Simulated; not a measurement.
# Mg2Mo2Tl4, a composed functional: a self-consistent calculation at fixed positions

Program: an electronic-structure code (development build), plane waves with its own PAW datasets. The cell is a known structure type with other elements put in, at an estimated volume. It was generated, and needn't be a real material.

## Input

Lengths are in Å, energies in eV and positions fractional. Keys for the starting density, mixing and convergence are left out.

```yaml
crystal:
  lattice:
    - [3.58414595, 0.0, 0.0]
    - [-1.79206698, 3.10396707, 0.0]
    - [0.0, 0.0, 12.99081004]
  atoms:
    - { symbol: Mg, position: [0.0, 0.0, 0.0] }
    - { symbol: Mg, position: [0.0, 0.0, 0.5] }
    - { symbol: Mo, position: [0.33333, 0.66667, 0.75] }
    - { symbol: Mo, position: [0.66666, 0.33333, 0.25] }
    - { symbol: Tl, position: [0.33333, 0.66667, 0.1384] }
    - { symbol: Tl, position: [0.66666, 0.33333, 0.6384] }
    - { symbol: Tl, position: [0.33333, 0.66667, 0.3616] }
    - { symbol: Tl, position: [0.66667, 0.33334, 0.8616] }
kpoints:
  mp_grid: { grid: [6, 6, 2], shift: [0.0, 0.0, 0.0] }
magnetization:
  spin_polarized: false
scf:
  occupations: { method: fermi_dirac }
  lower_state_search: "off"
hamiltonian:
  pseudopotentials: { kind: paw }
  xc: { exchange: r2scan, correlation: pbe }
basis:
  ecutwfc: 500
```

## Result

- Free energy: -59601.8489 eV per cell, -7450.2311 eV per atom (its zero depends on the PAW datasets)
- Energy extrapolated to zero smearing: -59601.7457 eV per cell
- Valence electrons: 100
- k-points at the start of the run: 14
- Spin: not polarised

Electrons near each atom are the smooth valence density's integral over a sphere (radii in Å: Mg 1.40, Mo 1.40, Tl 1.40). The spheres may overlap, only waves up to 11 Å⁻¹ are summed, and the values aren't ionic charges.

| Atom | Electrons |
|---|---|
| Mg 1 | 9.11 |
| Mg 2 | 9.11 |
| Mo 3 | 13.21 |
| Mo 4 | 13.21 |
| Tl 5 | 11.91 |
| Tl 6 | 11.91 |
| Tl 7 | 11.91 |
| Tl 8 | 11.91 |

Long-wave Fourier components of the smooth valence density, as its integral over the cell times exp(-iG·r), in electrons:

| h k l | d, Å | Re | Im |
|---|---|---|---|
| 0 0 2 | 6.495 | -13.9 | 0.00 |
| 0 0 4 | 3.248 | 3.01 | 0.00 |
| 0 1 0 | 3.104 | -8.08 | 0.00 |
| 1 0 0 | 3.104 | -8.08 | 0.00 |
| 1 -1 0 | 3.104 | -8.08 | 0.00 |
| 0 1 1 | 3.019 | 4.80 | 0.00 |
| 0 1 -1 | 3.019 | -4.80 | 0.00 |
| 1 0 1 | 3.019 | -4.80 | 0.00 |
| 1 0 -1 | 3.019 | 4.80 | 0.00 |
| 1 -1 1 | 3.019 | 4.80 | 0.00 |
| 1 -1 -1 | 3.019 | -4.80 | 0.00 |
| 0 1 2 | 2.801 | 22.9 | 0.00 |
| 0 1 -2 | 2.801 | 22.9 | 0.00 |
| 1 0 2 | 2.801 | 22.9 | 0.00 |

This state isn't known to be the ground state.
